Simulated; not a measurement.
# Mo2Cd2O8, r2SCAN with spin-orbit coupling: a self-consistent calculation at fixed positions

Program: an electronic-structure code (development build), plane waves with its own PAW datasets. The cell matches entry 1001800 of the Crystallography Open Database, at 1.032 times its volume per atom.

## Input

Lengths are in Å, energies in eV and positions fractional. Keys for the starting density, mixing and convergence are left out.

```yaml
crystal:
  lattice:
    - [0.0, 5.210024, 0.0]
    - [5.210024, 0.0, 0.0]
    - [2.605012, 2.605012, -5.656655]
  atoms:
    - { symbol: Mo, position: [0.375, 0.125, 0.75] }
    - { symbol: Mo, position: [0.625, 0.875, 0.25] }
    - { symbol: Cd, position: [0.875, 0.625, 0.75] }
    - { symbol: Cd, position: [0.125, 0.375, 0.25] }
    - { symbol: O, position: [0.1331, 0.2821, 0.9158] }
    - { symbol: O, position: [0.7821, 0.9511, 0.4158] }
    - { symbol: O, position: [0.4511, 0.8021, 0.9158] }
    - { symbol: O, position: [0.3021, 0.6331, 0.4158] }
    - { symbol: O, position: [0.8669, 0.7179, 0.0842] }
    - { symbol: O, position: [0.2179, 0.0489, 0.5842] }
    - { symbol: O, position: [0.5489, 0.1979, 0.0842] }
    - { symbol: O, position: [0.6979, 0.3669, 0.5842] }
kpoints:
  mp_grid: { grid: [4, 4, 3], shift: [0.0, 0.0, 0.0] }
magnetization:
  noncollinear: true
  spin_orbit: true
scf:
  occupations: { method: fermi_dirac }
hamiltonian:
  pseudopotentials: { kind: paw_fr }
  xc: r2scan
total_charge: 1
basis:
  ecutwfc: 500
```

## Result

- Free energy: -31002.5792 eV per cell, -2583.5483 eV per atom (its zero depends on the PAW datasets)
- Energy extrapolated to zero smearing: -31002.4597 eV per cell
- Valence electrons: 115
- k-points at the start of the run: 26
- Spin: spinor wavefunctions, with every site's spin moment under 0.01 μB

Electrons near each atom are the smooth valence density's integral over a sphere (radii in Å: Mo 1.40, Cd 1.40, O 0.95). The spheres may overlap, only waves up to 11 Å⁻¹ are summed, and the values aren't ionic charges.

| Atom | Electrons |
|---|---|
| Mo 1 | 14.28 |
| Mo 2 | 14.28 |
| Cd 3 | 18.37 |
| Cd 4 | 18.37 |
| O 5 | 5.72 |
| O 6 | 5.72 |
| O 7 | 5.72 |
| O 8 | 5.72 |
| O 9 | 5.72 |
| O 10 | 5.72 |
| O 11 | 5.72 |
| O 12 | 5.72 |

Long-wave Fourier components of the smooth valence density, as its integral over the cell times exp(-iG·r), in electrons:

| h k l | d, Å | Re | Im |
|---|---|---|---|
| 0 1 0 | 4.732 | -4.44 | 0.00 |
| 0 1 1 | 4.732 | -4.44 | 0.00 |
| 1 0 0 | 4.732 | 4.44 | 0.00 |
| 1 0 1 | 4.732 | -4.44 | 0.00 |
| 1 1 0 | 3.087 | -43.2 | 0.00 |
| 1 1 2 | 3.087 | 43.2 | 0.00 |
| 1 -1 1 | 3.087 | 43.2 | 0.00 |
| 1 -1 -1 | 3.087 | -43.2 | 0.00 |
| 0 1 2 | 3.055 | 2.27 | 0.00 |
| 0 1 -1 | 3.055 | 2.27 | 0.00 |
| 1 0 2 | 3.055 | -2.27 | 0.00 |
| 1 0 -1 | 3.055 | 2.27 | 0.00 |
| 0 0 2 | 2.828 | -23.2 | 0.00 |
| 0 2 1 | 2.605 | 14.6 | 0.00 |

This state isn't known to be the ground state.
